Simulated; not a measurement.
# Rh8Lu8, r2SCAN: a self-consistent calculation at fixed positions

Program: an electronic-structure code (development build), plane waves with its own PAW datasets. The cell is a slab in vacuum. It was generated, and needn't be a real material.

## Input

Lengths are in Å, energies in eV and positions fractional. Keys for the starting density, mixing and convergence are left out.

```yaml
crystal:
  lattice:
    - [3.462819, 0.0, 0.0]
    - [0.291864, 3.304042, 0.0]
    - [0.0, 0.0, 42.54107453]
  atoms:
    - { symbol: Rh, position: [0.495652, 0.509181, 0.24003176] }
    - { symbol: Rh, position: [0.520043, 0.45065, 0.32194194] }
    - { symbol: Rh, position: [0.448469, 0.419153, 0.40040026] }
    - { symbol: Rh, position: [0.424533, 0.408598, 0.4810708] }
    - { symbol: Rh, position: [0.411713, 0.394308, 0.55856225] }
    - { symbol: Rh, position: [0.400223, 0.336894, 0.64064291] }
    - { symbol: Rh, position: [0.398108, 0.288351, 0.7187278] }
    - { symbol: Rh, position: [0.382748, 0.295224, 0.80019311] }
    - { symbol: Lu, position: [0.987719, 0.986118, 0.1998069] }
    - { symbol: Lu, position: [0.995768, 0.941889, 0.27814426] }
    - { symbol: Lu, position: [0.97605, 0.897404, 0.36114878] }
    - { symbol: Lu, position: [0.942022, 0.916841, 0.43975891] }
    - { symbol: Lu, position: [0.95501, 0.864487, 0.51849001] }
    - { symbol: Lu, position: [0.922239, 0.858266, 0.60122094] }
    - { symbol: Lu, position: [0.927461, 0.849179, 0.67974259] }
    - { symbol: Lu, position: [0.891462, 0.789516, 0.76270814] }
kpoints:
  mp_grid: { grid: [5, 5, 1], shift: [0.5, 0.5, 0.0] }
magnetization:
  spin_polarized: false
scf:
  occupations: { method: gaussian, width: 0.0672 }
  lower_state_search: "off"
hamiltonian:
  pseudopotentials: { kind: paw }
  xc: r2scan
efield:
  axis: 3
  dipole_correction: true
basis:
  ecutwfc: 500
```

## Result

- Free energy: -169283.1250 eV per cell, -10580.1953 eV per atom (its zero depends on the PAW datasets)
- Energy extrapolated to zero smearing: -169283.1098 eV per cell
- Valence electrons: 336
- k-points at the start of the run: 13
- Spin: not polarised

Electrons near each atom are the smooth valence density's integral over a sphere (radii in Å: Rh 1.40, Lu 1.40). The spheres may overlap, only waves up to 11 Å⁻¹ are summed, and the values aren't ionic charges.

| Atom | Electrons |
|---|---|
| Rh 1 | 16.31 |
| Rh 2 | 16.22 |
| Rh 3 | 16.29 |
| Rh 4 | 16.29 |
| Rh 5 | 16.22 |
| Rh 6 | 16.29 |
| Rh 7 | 16.22 |
| Rh 8 | 16.05 |
| Lu 9 | 22.82 |
| Lu 10 | 22.96 |
| Lu 11 | 23.00 |
| Lu 12 | 22.96 |
| Lu 13 | 23.03 |
| Lu 14 | 22.94 |
| Lu 15 | 23.00 |
| Lu 16 | 22.93 |

Long-wave Fourier components of the smooth valence density, as the integral over the cell of the density times exp(-iG·r), in electrons:

| h k l | d, Å | Re | Im |
|---|---|---|---|
| 0 0 1 | 42.541 | -151 | -3.62 |
| 0 0 2 | 21.270 | -63.7 | -2.43 |
| 0 0 3 | 14.180 | 12.0 | 0.03 |
| 0 0 4 | 10.635 | 40.6 | 6.15 |
| 0 0 5 | 8.508 | 21.8 | -0.66 |
| 0 0 6 | 7.090 | -10.8 | -1.92 |
| 0 0 7 | 6.077 | -31.2 | -0.11 |
| 0 0 8 | 5.318 | -4.11 | -6.32 |
| 0 0 9 | 4.727 | 13.3 | 1.75 |
| 0 0 10 | 4.254 | 18.7 | 12.6 |
| 0 0 11 | 3.867 | -0.72 | 9.63 |
| 0 0 12 | 3.545 | -13.1 | -49.9 |
| 1 0 0 | 3.449 | 53.6 | 8.39 |
| 1 0 1 | 3.438 | -21.2 | -18.4 |

This state isn't known to be the ground state.
